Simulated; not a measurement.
# Ni2As2, PBE +U: a self-consistent calculation at fixed positions

Program: an electronic-structure code (development build), plane waves with its own PAW datasets. The cell is a known structure type with other elements put in, at an estimated volume. It was generated, and needn't be a real material.

## Input

Lengths are in Å, energies in eV and positions fractional. Keys for the starting density, mixing and convergence are left out.

```yaml
crystal:
  lattice:
    - [2.59277468, 2.59277468, 0.0]
    - [-2.59277468, 2.59277468, 0.0]
    - [0.0, 0.0, 5.18554935]
  atoms:
    - { symbol: Ni, position: [0.0, 0.0, 0.0], spin: 3.0 }
    - { symbol: Ni, position: [0.5, 0.5, 0.5], spin: 3.0 }
    - { symbol: As, position: [0.0, 0.0, 0.5] }
    - { symbol: As, position: [0.5, 0.5, 0.0] }
kpoints:
  mp_grid: { grid: [5, 5, 4], shift: [0.5, 0.5, 0.0] }
magnetization:
  spin_polarized: true
scf:
  occupations: { method: gaussian, width: 0.0506 }
hamiltonian:
  pseudopotentials: { kind: paw }
  xc: pbe
  hubbard:
    projectors: all-electron-ortho-atomic
    sites: [{ species: Ni, l: d, u_eff: 6.22 }]
basis:
  ecutwfc: 420
```

## Result

- Free energy: -21386.5794 eV per cell, -5346.6448 eV per atom (its zero depends on the PAW datasets)
- Energy extrapolated to zero smearing: -21386.5786 eV per cell
- Valence electrons: 66
- k-points at the start of the run: 51 (the crystal's symmetry wasn't imposed)
- Spin: collinear
- Total spin moment of the cell: about 1.1 μB

Electrons near each atom are the smooth valence density's integral over a sphere (radii in Å: Ni 1.38, As 1.40). The spheres may overlap, only waves up to 11 Å⁻¹ are summed, and the values aren't ionic charges. The spin moments are the program's own, from other spheres that don't overlap.

| Atom | Electrons | Spin moment, μB |
|---|---|---|
| Ni 1 | 17.39 | 0.89 |
| Ni 2 | 17.39 | 0.85 |
| As 3 | 13.92 | -0.08 |
| As 4 | 14.00 | -0.27 |

Long-wave Fourier components of the smooth valence density, as the integral over the cell of the density times exp(-iG·r), in electrons:

| h k l | d, Å | Re | Im |
|---|---|---|---|
| 0 1 0 | 3.667 | -0.03 | 0.00 |
| 1 0 0 | 3.667 | -0.03 | 0.00 |
| 0 1 1 | 2.994 | 7.20 | 0.00 |
| 0 1 -1 | 2.994 | 7.20 | 0.00 |
| 1 0 1 | 2.994 | 7.20 | 0.00 |
| 1 0 -1 | 2.994 | 7.20 | 0.00 |
| 1 1 0 | 2.593 | 43.1 | 0.00 |
| 1 -1 0 | 2.593 | 43.1 | 0.00 |
| 0 0 2 | 2.593 | 43.1 | 0.00 |
| 1 1 1 | 2.319 | 0.07 | 0.00 |
| 1 1 -1 | 2.319 | 0.07 | 0.00 |
| 0 1 2 | 2.117 | -0.08 | 0.00 |
| 0 1 -2 | 2.117 | -0.08 | 0.00 |
| 1 0 2 | 2.117 | -0.08 | 0.00 |

This state isn't known to be the ground state.
